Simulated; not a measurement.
# Cu2S2, PBE: a self-consistent calculation at fixed positions

Program: an electronic-structure code (development build), plane waves with its own PAW datasets. The cell is a known structure type with other elements put in, at an estimated volume. It was generated, and needn't be a real material.

## Input

Lengths are in Å, energies in eV and positions fractional. Keys for the starting density, mixing and convergence are left out.

```yaml
crystal:
  lattice:
    - [1.88247484, 3.26053738, 0.0]
    - [-1.88247484, 3.26053738, 0.0]
    - [0.0, 0.0, 6.02943322]
  atoms:
    - { symbol: Cu, position: [0.33333, 0.33334, 0.0], spin: 1, spin_axis: [1.0, 0.0, 0.0] }
    - { symbol: Cu, position: [0.66666, 0.66667, 0.5], spin: 1, spin_axis: [1.0, 0.0, 0.0] }
    - { symbol: S, position: [0.33333, 0.33334, 0.3821] }
    - { symbol: S, position: [0.66666, 0.66667, 0.8821] }
kpoints:
  mp_grid: { grid: [6, 6, 3], shift: [0.0, 0.0, 0.5] }
magnetization:
  noncollinear: true
  spin_orbit: false
  spin_spiral: { q: [0.0, 0.0, 0.0] }
scf:
  occupations: { method: fermi_dirac }
hamiltonian:
  pseudopotentials: { kind: paw }
  xc: pbe
basis:
  ecutwfc: 420
```

## Result

- Free energy: -15055.1793 eV per cell, -3763.7948 eV per atom (its zero depends on the PAW datasets)
- Energy extrapolated to zero smearing: -15055.1232 eV per cell
- Valence electrons: 50
- k-points at the start of the run: 14
- Spin: spinor wavefunctions, with every site's spin moment under 0.01 μB

Electrons near each atom are the smooth valence density's integral over a sphere (radii in Å: Cu 1.40, S 1.32). The spheres may overlap, only waves up to 11 Å⁻¹ are summed, and the values aren't ionic charges.

| Atom | Electrons |
|---|---|
| Cu 1 | 18.78 |
| Cu 2 | 18.78 |
| S 3 | 5.38 |
| S 4 | 5.38 |

Long-wave Fourier components of the smooth valence density, as its integral over the cell times exp(-iG·r), in electrons:

| h k l | d, Å | Re | Im |
|---|---|---|---|
| 1 0 0 | 3.260 | -18.0 | 0.00 |
| 0 1 0 | 3.260 | -18.0 | 0.00 |
| 1 1 0 | 3.260 | -18.0 | 0.00 |
| 0 0 2 | 3.015 | 29.5 | 5.19 |
| 1 0 1 | 2.868 | -2.79 | -21.5 |
| 1 0 -1 | 2.868 | 2.79 | -21.5 |
| 0 1 1 | 2.868 | -2.79 | -21.5 |
| 0 1 -1 | 2.868 | 2.79 | -21.5 |
| 1 1 1 | 2.868 | 2.79 | 21.5 |
| 1 1 -1 | 2.868 | -2.79 | 21.5 |
| 1 0 2 | 2.213 | -12.4 | -1.20 |
| 1 0 -2 | 2.213 | -12.4 | 1.20 |
| 0 1 2 | 2.213 | -12.4 | -1.20 |
| 0 1 -2 | 2.213 | -12.4 | 1.20 |

This state isn't known to be the ground state.
